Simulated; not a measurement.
# Pt6Al2Cs2, PBE: a self-consistent calculation at fixed positions

Program: an electronic-structure code (development build), plane waves with its own PAW datasets. The cell is a known structure type with other elements put in, then strained and with its atoms displaced. It was generated, and needn't be a real material.

## Input

Lengths are in Å, energies in eV and positions fractional. Keys for the starting density, mixing and convergence are left out.

```yaml
crystal:
  lattice:
    - [3.371366, 5.832996, -0.029451]
    - [-3.423013, 5.862814, 0.034925]
    - [-0.055197, 0.00271, 5.773739]
  atoms:
    - { symbol: Pt, position: [0.175372, 0.62457, 0.300803] }
    - { symbol: Pt, position: [0.32927, 0.860735, 0.788486] }
    - { symbol: Pt, position: [0.150701, 0.108832, 0.227839] }
    - { symbol: Pt, position: [0.87871, 0.277905, 0.780943] }
    - { symbol: Pt, position: [0.712692, 0.151764, 0.251666] }
    - { symbol: Pt, position: [0.852565, 0.82533, 0.77514] }
    - { symbol: Al, position: [0.95849, 0.023042, 0.99408] }
    - { symbol: Al, position: [0.023764, 0.962276, 0.484108] }
    - { symbol: Cs, position: [0.317671, 0.344797, 0.714416] }
    - { symbol: Cs, position: [0.679657, 0.662765, 0.283849] }
kpoints:
  mp_grid: { grid: [3, 3, 3], shift: [0.5, 0.0, 0.5] }
magnetization:
  spin_polarized: false
scf:
  occupations: { method: fermi_dirac }
  lower_state_search: "off"
hamiltonian:
  pseudopotentials: { kind: paw }
  xc: pbe
basis:
  ecutwfc: 420
```

## Result

- Free energy: -87548.8212 eV per cell, -8754.8821 eV per atom (its zero depends on the PAW datasets)
- Energy extrapolated to zero smearing: -87548.7406 eV per cell
- Valence electrons: 132
- k-points at the start of the run: 14
- Spin: not polarised

Electrons near each atom are the smooth valence density's integral over a sphere (radii in Å: Pt 1.40, Al 1.40, Cs 1.40). The spheres may overlap, only waves up to 11 Å⁻¹ are summed, and the values aren't ionic charges.

| Atom | Electrons |
|---|---|
| Pt 1 | 16.90 |
| Pt 2 | 16.84 |
| Pt 3 | 17.16 |
| Pt 4 | 17.12 |
| Pt 5 | 17.14 |
| Pt 6 | 16.97 |
| Al 7 | 5.02 |
| Al 8 | 3.46 |
| Cs 9 | 6.74 |
| Cs 10 | 6.72 |

Long-wave Fourier components of the smooth valence density, as its integral over the cell times exp(-iG·r), in electrons:

| h k l | d, Å | Re | Im |
|---|---|---|---|
| 0 1 0 | 5.897 | 21.5 | -0.68 |
| 1 0 0 | 5.852 | 24.3 | -1.69 |
| 1 1 0 | 5.848 | 18.9 | -1.92 |
| 0 0 1 | 5.773 | 3.55 | -0.13 |
| 0 1 1 | 4.160 | -3.10 | 0.10 |
| 1 0 -1 | 4.143 | 10.7 | 2.66 |
| 1 1 1 | 4.110 | 13.7 | -15.2 |
| 1 1 -1 | 4.107 | -11.0 | -3.61 |
| 0 1 -1 | 4.091 | 19.6 | -5.73 |
| 1 0 1 | 4.077 | -7.24 | 4.23 |
| 1 -1 0 | 3.397 | -11.8 | 8.31 |
| 1 2 0 | 3.394 | -9.56 | -24.1 |
| 2 1 0 | 3.369 | -12.0 | 2.35 |
| 1 -1 -1 | 2.952 | -0.30 | -1.66 |

This state isn't known to be the ground state.
